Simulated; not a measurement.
# Br8Pa2, a composed functional: a self-consistent calculation at fixed positions

Program: an electronic-structure code (development build), plane waves with its own PAW datasets. The cell matches entry 1527192 of the Crystallography Open Database, at 1.004 times its volume per atom.

## Input

Lengths are in Å, energies in eV and positions fractional. Keys for the starting density, mixing and convergence are left out.

```yaml
crystal:
  lattice:
    - [-4.418486, 4.418486, 3.984349]
    - [4.418486, -4.418486, 3.984349]
    - [4.418486, 4.418486, -3.984349]
  atoms:
    - { symbol: Br, position: [0.361, 0.804, 0.557] }
    - { symbol: Br, position: [0.804, 0.747, 0.443] }
    - { symbol: Br, position: [0.747, 0.804, 0.943] }
    - { symbol: Br, position: [0.804, 0.361, 0.057] }
    - { symbol: Br, position: [0.639, 0.196, 0.443] }
    - { symbol: Br, position: [0.196, 0.639, 0.943] }
    - { symbol: Br, position: [0.253, 0.196, 0.057] }
    - { symbol: Br, position: [0.196, 0.253, 0.557] }
    - { symbol: Pa, position: [0.125, 0.875, 0.25] }
    - { symbol: Pa, position: [0.875, 0.125, 0.75] }
kpoints:
  mp_grid: { grid: [3, 3, 3], shift: [0.0, 0.0, 0.0] }
magnetization:
  spin_polarized: false
scf:
  occupations: { method: fermi_dirac }
  lower_state_search: "off"
hamiltonian:
  pseudopotentials: { kind: paw }
  xc: { exchange: pbe, correlation: none }
basis:
  ecutwfc: 420
```

## Result

- Free energy: -48890.2813 eV per cell, -4889.0281 eV per atom (its zero depends on the PAW datasets)
- Energy extrapolated to zero smearing: -48889.9834 eV per cell
- Valence electrons: 82
- k-points at the start of the run: 6
- Spin: not polarised

Electrons near each atom are the smooth valence density's integral over a sphere (radii in Å: Br 1.40, Pa 1.40). The spheres may overlap, only waves up to 11 Å⁻¹ are summed, and the values aren't ionic charges.

| Atom | Electrons |
|---|---|
| Br 1 | 6.15 |
| Br 2 | 6.15 |
| Br 3 | 6.15 |
| Br 4 | 6.15 |
| Br 5 | 6.15 |
| Br 6 | 6.15 |
| Br 7 | 6.15 |
| Br 8 | 6.15 |
| Pa 9 | 9.66 |
| Pa 10 | 9.66 |

Long-wave Fourier components of the smooth valence density, as its integral over the cell times exp(-iG·r), in electrons:

| h k l | d, Å | Re | Im |
|---|---|---|---|
| 0 1 0 | 5.918 | 13.4 | 0.00 |
| 0 1 -1 | 5.918 | -13.4 | 0.00 |
| 1 0 0 | 5.918 | 13.4 | 0.00 |
| 1 0 -1 | 5.918 | 13.4 | 0.00 |
| 1 -1 1 | 4.418 | -19.6 | 0.00 |
| 1 -1 -1 | 4.418 | 19.6 | 0.00 |
| 0 1 1 | 3.541 | -0.12 | 0.00 |
| 0 1 -2 | 3.541 | 0.12 | 0.00 |
| 1 0 1 | 3.541 | 0.12 | 0.00 |
| 1 0 -2 | 3.541 | 0.12 | 0.00 |
| 1 -2 0 | 3.541 | 0.12 | 0.00 |
| 1 -2 1 | 3.541 | 0.12 | 0.00 |
| 2 -1 0 | 3.541 | 0.12 | 0.00 |
| 2 -1 -1 | 3.541 | -0.12 | 0.00 |

This state isn't known to be the ground state.
